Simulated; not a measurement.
# Ru2Nb2, LDA with spin-orbit coupling: a self-consistent calculation at fixed positions

Program: an electronic-structure code (development build), plane waves with its own PAW datasets. The cell is a crystal's, with a point defect. It was generated, and needn't be a real material.

## Input

Lengths are in Å, energies in eV and positions fractional. Keys for the starting density, mixing and convergence are left out.

```yaml
crystal:
  lattice:
    - [6.13307, -0.032277, 0.058095]
    - [-0.016138, 2.901069, -0.025904]
    - [0.032727, -0.029186, 3.420018]
  atoms:
    - { symbol: Ru, position: [0.026907, 0.026661, 0.037734], spin: 2, spin_axis: [0.00957, -0.00853, 0.99992] }
    - { symbol: Nb, position: [0.471411, 0.059184, 0.022307], spin: 1, spin_axis: [0.00957, -0.00853, 0.99992] }
    - { symbol: Nb, position: [0.243393, 0.501623, 0.53637], spin: 1, spin_axis: [0.00957, -0.00853, 0.99992] }
    - { symbol: Ru, position: [0.771521, 0.563573, 0.519697], spin: 2, spin_axis: [0.00957, -0.00853, 0.99992] }
kpoints:
  mp_grid: { grid: [3, 6, 5], shift: [0.5, 0.5, 0.5] }
magnetization:
  noncollinear: true
  spin_orbit: true
scf:
  occupations: { method: fermi_dirac, width: 0.0697 }
hamiltonian:
  pseudopotentials: { kind: paw_fr }
  xc: lda
basis:
  ecutwfc: 420
```

## Result

- Free energy: -20405.4953 eV per cell, -5101.3738 eV per atom (its zero depends on the PAW datasets)
- Energy extrapolated to zero smearing: -20405.4542 eV per cell
- Valence electrons: 58
- k-points at the start of the run: 90
- Spin: spinor wavefunctions, with every site's spin moment under 0.01 μB

Electrons near each atom are the smooth valence density's integral over a sphere (radii in Å: Ru 1.40, Nb 1.40). The spheres may overlap, only waves up to 11 Å⁻¹ are summed, and the values aren't ionic charges.

| Atom | Electrons |
|---|---|
| Ru 1 | 15.50 |
| Nb 2 | 11.76 |
| Nb 3 | 12.04 |
| Ru 4 | 15.13 |

Long-wave Fourier components of the smooth valence density, as its integral over the cell times exp(-iG·r), in electrons:

| h k l | d, Å | Re | Im |
|---|---|---|---|
| 1 0 0 | 6.132 | 5.40 | -1.36 |
| 0 0 1 | 3.419 | -0.13 | -0.51 |
| 2 0 0 | 3.066 | -0.69 | 1.20 |
| 1 0 1 | 3.011 | 0.86 | -6.74 |
| 1 0 -1 | 2.963 | 1.25 | -4.54 |
| 0 1 0 | 2.901 | 0.19 | -0.25 |
| 1 -1 0 | 2.633 | 5.47 | -5.43 |
| 1 1 0 | 2.611 | -2.17 | -3.18 |
| 2 0 1 | 2.304 | 21.9 | -6.26 |
| 2 0 -1 | 2.261 | 22.2 | 1.90 |
| 0 1 -1 | 2.231 | 22.1 | -1.43 |
| 0 1 1 | 2.193 | 19.9 | -9.09 |
| 2 -1 0 | 2.118 | 19.6 | 2.85 |
| 1 -1 1 | 2.111 | 0.75 | -0.99 |

This state isn't known to be the ground state.
